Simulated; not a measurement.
# Pt4Ge2La4, r2SCAN: a self-consistent calculation at fixed positions

Program: an electronic-structure code (development build), plane waves with its own PAW datasets. The cell is a known structure type with other elements put in, then strained and with its atoms displaced. It was generated, and needn't be a real material.

## Input

Lengths are in Å, energies in eV and positions fractional. Keys for the starting density, mixing and convergence are left out.

```yaml
crystal:
  lattice:
    - [4.972025, 2.866888, -0.102691]
    - [5.012138, -2.935362, -0.023088]
    - [1.824997, 0.097343, -7.990512]
  atoms:
    - { symbol: Pt, position: [0.261872, 0.989959, 0.998092] }
    - { symbol: Pt, position: [0.015785, 0.737494, 0.505018] }
    - { symbol: Pt, position: [0.746602, 0.000545, 0.005573] }
    - { symbol: Pt, position: [3.1e-05, 0.245728, 0.498141] }
    - { symbol: Ge, position: [0.115904, 0.874102, 0.752297] }
    - { symbol: Ge, position: [0.86552, 0.124592, 0.245875] }
    - { symbol: La, position: [0.486842, 0.218412, 0.653458] }
    - { symbol: La, position: [0.789723, 0.518864, 0.84419] }
    - { symbol: La, position: [0.53212, 0.775983, 0.344932] }
    - { symbol: La, position: [0.2247, 0.480484, 0.152078] }
kpoints:
  mp_grid: { grid: [4, 4, 3], shift: [0.5, 0.0, 0.5] }
magnetization:
  spin_polarized: false
scf:
  occupations: { method: fermi_dirac }
  lower_state_search: "off"
hamiltonian:
  pseudopotentials: { kind: paw }
  xc: r2scan
basis:
  ecutwfc: 500
```

## Result

- Free energy: -83822.6059 eV per cell, -8382.2606 eV per atom (its zero depends on the PAW datasets)
- Energy extrapolated to zero smearing: -83822.4866 eV per cell
- Valence electrons: 144
- k-points at the start of the run: 24
- Spin: not polarised

Electrons near each atom are the smooth valence density's integral over a sphere (radii in Å: Pt 1.40, Ge 1.40, La 1.40). The spheres may overlap, only waves up to 11 Å⁻¹ are summed, and the values aren't ionic charges.

| Atom | Electrons |
|---|---|
| Pt 1 | 17.10 |
| Pt 2 | 17.10 |
| Pt 3 | 17.15 |
| Pt 4 | 17.09 |
| Ge 5 | 13.11 |
| Ge 6 | 13.07 |
| La 7 | 8.22 |
| La 8 | 8.24 |
| La 9 | 8.23 |
| La 10 | 8.23 |

Long-wave Fourier components of the smooth valence density, as its integral over the cell times exp(-iG·r), in electrons:

| h k l | d, Å | Re | Im |
|---|---|---|---|
| 0 0 1 | 7.965 | 0.56 | 0.01 |
| 0 1 0 | 5.022 | 34.2 | 0.93 |
| 1 0 0 | 4.936 | 33.8 | 0.27 |
| 1 1 0 | 4.852 | 14.9 | 1.89 |
| 1 1 1 | 4.659 | -0.63 | 0.07 |
| 1 0 1 | 4.494 | -12.6 | 2.63 |
| 0 1 1 | 4.449 | 13.1 | 0.48 |
| 0 1 -1 | 4.072 | 28.2 | 1.12 |
| 0 0 2 | 3.982 | 23.0 | -1.55 |
| 1 0 -1 | 3.950 | -28.3 | -0.69 |
| 1 1 -1 | 3.768 | -0.61 | 0.08 |
| 1 1 2 | 3.510 | 1.48 | -2.12 |
| 1 0 2 | 3.342 | 2.56 | -2.55 |
| 0 1 2 | 3.280 | 2.05 | -0.25 |

This state isn't known to be the ground state.
